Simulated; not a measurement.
# Pb3Ho, PBE: a self-consistent calculation at fixed positions

Program: an electronic-structure code (development build), plane waves with its own PAW datasets. The cell matches entry 1538903 of the Crystallography Open Database, at 0.998 times its volume per atom.

## Input

Lengths are in Å, energies in eV and positions fractional. Keys for the starting density, mixing and convergence are left out.

```yaml
crystal:
  lattice:
    - [4.797078, 0.0, 0.0]
    - [0.0, 4.797078, 0.0]
    - [0.0, 0.0, 4.797078]
  atoms:
    - { symbol: Pb, position: [0.0, 0.5, 0.5] }
    - { symbol: Pb, position: [0.5, 0.0, 0.5] }
    - { symbol: Pb, position: [0.5, 0.5, 0.0] }
    - { symbol: Ho, position: [0.0, 0.0, 0.0] }
kpoints:
  mp_grid: { grid: [4, 4, 4], shift: [0.0, 0.0, 0.0] }
magnetization:
  spin_polarized: false
scf:
  occupations: { method: fermi_dirac }
  lower_state_search: "off"
hamiltonian:
  pseudopotentials: { kind: paw }
  xc: pbe
basis:
  ecutwfc: 420
```

## Result

- Free energy: -47037.6363 eV per cell, -11759.4091 eV per atom (its zero depends on the PAW datasets)
- Energy extrapolated to zero smearing: -47037.3011 eV per cell
- Valence electrons: 63
- k-points at the start of the run: 10
- Spin: not polarised

Electrons near each atom are the smooth valence density's integral over a sphere (radii in Å: Pb 1.40, Ho 1.40). The spheres may overlap, only waves up to 11 Å⁻¹ are summed, and the values aren't ionic charges.

| Atom | Electrons |
|---|---|
| Pb 1 | 12.06 |
| Pb 2 | 12.06 |
| Pb 3 | 12.06 |
| Ho 4 | 18.95 |

Long-wave Fourier components of the smooth valence density, as its integral over the cell times exp(-iG·r), in electrons:

| h k l | d, Å | Re | Im |
|---|---|---|---|
| 0 0 1 | 4.797 | 6.54 | 0.00 |
| 0 1 0 | 4.797 | 6.54 | 0.00 |
| 1 0 0 | 4.797 | 6.54 | 0.00 |
| 0 1 1 | 3.392 | 6.20 | 0.00 |
| 0 1 -1 | 3.392 | 6.20 | 0.00 |
| 1 0 1 | 3.392 | 6.20 | 0.00 |
| 1 0 -1 | 3.392 | 6.20 | 0.00 |
| 1 1 0 | 3.392 | 6.20 | 0.00 |
| 1 -1 0 | 3.392 | 6.20 | 0.00 |
| 1 1 1 | 2.770 | 33.3 | 0.00 |
| 1 1 -1 | 2.770 | 33.3 | 0.00 |
| 1 -1 1 | 2.770 | 33.3 | 0.00 |
| 1 -1 -1 | 2.770 | 33.3 | 0.00 |
| 0 0 2 | 2.398 | 28.4 | 0.00 |

This state isn't known to be the ground state.
